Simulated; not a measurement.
# Si2, ωPBEh: a self-consistent calculation at fixed positions

Program: an electronic-structure code (development build), plane waves with its own PAW datasets. The system is an isolated atom, molecule or cluster in a periodic box.

## Input

Lengths are in Å, energies in eV and positions fractional. Keys for the starting density, mixing and convergence are left out.

```yaml
crystal:
  lattice:
    - [10.68703, 0.0, 0.0]
    - [0.0, 11.53912, 0.0]
    - [0.0, 0.0, 11.046662]
  atoms:
    - { symbol: Si, position: [0.520815467, 0.445645644, 0.564357759], spin: 0.5 }
    - { symbol: Si, position: [0.479184533, 0.554354356, 0.435642241], spin: 0.5 }
kpoints:
  mp_grid: { grid: [1, 1, 1], shift: [0, 0, 0] }
magnetization:
  spin_polarized: true
scf:
  occupations: { method: fermi_dirac }
hamiltonian:
  pseudopotentials: { kind: paw }
  xc: wpbeh
basis:
  ecutwfc: 420
total_charge: 1
```

## Result

- Free energy: -1261.2902 eV per cell, -630.6451 eV per atom (its zero depends on the PAW datasets)
- Energy extrapolated to zero smearing: -1261.2902 eV per cell
- Valence electrons: 7
- k-points at the start of the run: 1
- Spin: collinear
- Total spin moment of the cell: about 3.0 μB

Electrons near each atom are the smooth valence density's integral over a sphere (radii in Å: Si 1.40). The spheres may overlap, only waves up to 11 Å⁻¹ are summed, and the values aren't ionic charges. The spin moments are the program's own, from other spheres that don't overlap.

| Atom | Electrons | Spin moment, μB |
|---|---|---|
| Si 1 | 3.04 | 0.32 |
| Si 2 | 3.04 | 0.32 |

Long-wave Fourier components of the smooth valence density, as its integral over the cell times exp(-iG·r), in electrons:

| h k l | d, Å | Re | Im |
|---|---|---|---|
| 0 1 0 | 11.539 | -6.11 | 0.00 |
| 0 0 1 | 11.047 | -5.93 | 0.00 |
| 1 0 0 | 10.687 | -6.34 | 0.00 |
| 0 1 1 | 7.980 | 5.94 | 0.00 |
| 0 1 -1 | 7.980 | 4.43 | 0.00 |
| 1 1 0 | 7.841 | 5.79 | 0.00 |
| 1 -1 0 | 7.841 | 5.29 | 0.00 |
| 1 0 1 | 7.681 | 5.08 | 0.00 |
| 1 0 -1 | 7.681 | 5.66 | 0.00 |
| 1 1 1 | 6.394 | -5.34 | 0.00 |
| 1 1 -1 | 6.394 | -4.47 | 0.00 |
| 1 -1 1 | 6.394 | -3.57 | 0.00 |
| 1 -1 -1 | 6.394 | -5.42 | 0.00 |
| 0 2 0 | 5.770 | 4.02 | 0.00 |

This state isn't known to be the ground state.
